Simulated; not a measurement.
# Si4Nd2Co4, PBE: a self-consistent calculation at fixed positions

Program: an electronic-structure code (development build), plane waves with its own PAW datasets. The cell matches entry 1521865 of the Crystallography Open Database, at 1.020 times its volume per atom.

## Input

Lengths are in Å, energies in eV and positions fractional. Keys for the starting density, mixing and convergence are left out.

```yaml
crystal:
  lattice:
    - [0.0, 3.98654589, 0.0]
    - [1.99327294, -1.99327294, 4.98821588]
    - [-3.98654589, 0.0, 9.97643176]
  atoms:
    - { symbol: Si, position: [0.19, 0.38, 0.19] }
    - { symbol: Si, position: [0.69, 0.38, 0.69] }
    - { symbol: Si, position: [0.31, 0.62, 0.31] }
    - { symbol: Si, position: [0.81, 0.62, 0.81] }
    - { symbol: Nd, position: [0.0, 0.0, 0.0] }
    - { symbol: Nd, position: [0.5, 0.0, 0.5] }
    - { symbol: Co, position: [0.125, 0.25, 0.625] }
    - { symbol: Co, position: [0.625, 0.25, 0.125] }
    - { symbol: Co, position: [0.375, 0.75, 0.875] }
    - { symbol: Co, position: [0.875, 0.75, 0.375] }
kpoints:
  mp_grid: { grid: [5, 5, 3], shift: [0.0, 0.5, 0.0] }
magnetization:
  spin_polarized: true
scf:
  occupations: { method: fermi_dirac }
hamiltonian:
  pseudopotentials: { kind: paw }
  xc: pbe
basis:
  ecutwfc: 420
```

## Result

- Free energy: -37716.7050 eV per cell, -3771.6705 eV per atom (its zero depends on the PAW datasets)
- Energy extrapolated to zero smearing: -37716.5101 eV per cell
- Valence electrons: 112
- k-points at the start of the run: 38 (the crystal's symmetry wasn't imposed)
- Spin: collinear
- Total spin moment of the cell: about 6.7 μB

Electrons near each atom are the smooth valence density's integral over a sphere (radii in Å: Si 1.40, Nd 1.40, Co 1.39). The spheres may overlap, only waves up to 11 Å⁻¹ are summed, and the values aren't ionic charges. The spin moments are the program's own, from other spheres that don't overlap.

| Atom | Electrons | Spin moment, μB |
|---|---|---|
| Si 1 | 3.68 | 0.00 |
| Si 2 | 3.68 | 0.00 |
| Si 3 | 3.68 | 0.00 |
| Si 4 | 3.68 | 0.00 |
| Nd 5 | 11.61 | 3.13 |
| Nd 6 | 11.61 | 3.13 |
| Co 7 | 16.77 | 0.01 |
| Co 8 | 16.77 | 0.01 |
| Co 9 | 16.77 | 0.01 |
| Co 10 | 16.77 | 0.01 |

Long-wave Fourier components of the smooth valence density, as its integral over the cell times exp(-iG·r), in electrons:

| h k l | d, Å | Re | Im |
|---|---|---|---|
| 0 1 2 | 4.988 | -39.3 | 0.00 |
| 1 0 1 | 3.702 | 11.4 | 0.00 |
| 1 -1 -1 | 3.702 | 11.4 | 0.00 |
| 0 0 2 | 3.702 | 11.4 | 0.00 |
| 0 1 0 | 3.702 | 11.4 | 0.00 |
| 1 0 -1 | 2.819 | -33.3 | 0.00 |
| 1 -1 1 | 2.819 | -33.3 | 0.00 |
| 1 1 3 | 2.554 | 11.9 | 0.00 |
| 1 -2 -3 | 2.554 | 11.9 | 0.00 |
| 0 1 4 | 2.554 | 11.9 | 0.00 |
| 0 2 2 | 2.554 | 11.9 | 0.00 |
| 0 2 4 | 2.494 | 52.8 | 0.00 |
| 1 1 1 | 2.454 | 54.5 | 0.00 |
| 1 -1 -3 | 2.454 | 54.5 | 0.00 |

This state isn't known to be the ground state. An open f shell has many self-consistent states, and a run often ends in a higher one.
